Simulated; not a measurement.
# ZrAuGeH, revPBE: a self-consistent calculation at fixed positions

Program: an electronic-structure code (development build), plane waves with its own PAW datasets. The cell is a known structure type with other elements put in, at an estimated volume. It was generated, and needn't be a real material.

## Input

Lengths are in Å, energies in eV and positions fractional. Keys for the starting density, mixing and convergence are left out.

```yaml
crystal:
  lattice:
    - [2.018611, 3.496335, 0.0]
    - [-2.018611, 3.496335, 0.0]
    - [0.0, 0.0, 4.846759]
  atoms:
    - { symbol: Zr, position: [0.0, 0.0, 0.0] }
    - { symbol: Au, position: [0.66667, 0.66666, 0.5395] }
    - { symbol: Ge, position: [0.33333, 0.33334, 0.4551] }
    - { symbol: H, position: [0.66667, 0.66666, 0.8703] }
kpoints:
  mp_grid: { grid: [5, 5, 4], shift: [0.0, 0.0, 0.0] }
magnetization:
  spin_polarized: false
scf:
  occupations: { method: fermi_dirac, width: 0.0193 }
  lower_state_search: "off"
hamiltonian:
  pseudopotentials: { kind: paw }
  xc: revpbe
basis:
  ecutwfc: 420
```

## Result

- Free energy: -21662.6453 eV per cell, -5415.6613 eV per atom (its zero depends on the PAW datasets)
- Energy extrapolated to zero smearing: -21662.6443 eV per cell
- Valence electrons: 46
- k-points at the start of the run: 17
- Spin: not polarised

Electrons near each atom are the smooth valence density's integral over a sphere (radii in Å: Zr 1.40, Au 1.40, Ge 1.40, H 0.66). The spheres may overlap, only waves up to 11 Å⁻¹ are summed, and the values aren't ionic charges.

| Atom | Electrons |
|---|---|
| Zr 1 | 9.71 |
| Au 2 | 18.31 |
| Ge 3 | 13.31 |
| H 4 | 0.72 |

Long-wave Fourier components of the smooth valence density, as its integral over the cell times exp(-iG·r), in electrons:

| h k l | d, Å | Re | Im |
|---|---|---|---|
| 0 0 1 | 4.847 | -17.2 | 1.10 |
| 0 1 0 | 3.496 | -5.37 | 2.92 |
| 1 0 0 | 3.496 | -5.37 | 2.92 |
| 1 1 0 | 3.496 | -5.37 | -2.92 |
| 0 1 1 | 2.836 | 10.0 | -1.44 |
| 0 1 -1 | 2.836 | 20.0 | -0.90 |
| 1 0 1 | 2.836 | 10.0 | -1.44 |
| 1 0 -1 | 2.836 | 20.0 | -0.90 |
| 1 1 1 | 2.836 | 20.0 | 0.90 |
| 1 1 -1 | 2.836 | 10.0 | 1.44 |
| 0 0 2 | 2.423 | 19.7 | 0.57 |
| 1 -1 0 | 2.019 | 18.0 | 0.00 |
| 1 2 0 | 2.019 | 18.0 | 0.00 |
| 2 1 0 | 2.019 | 18.0 | 0.00 |

This state isn't known to be the ground state.
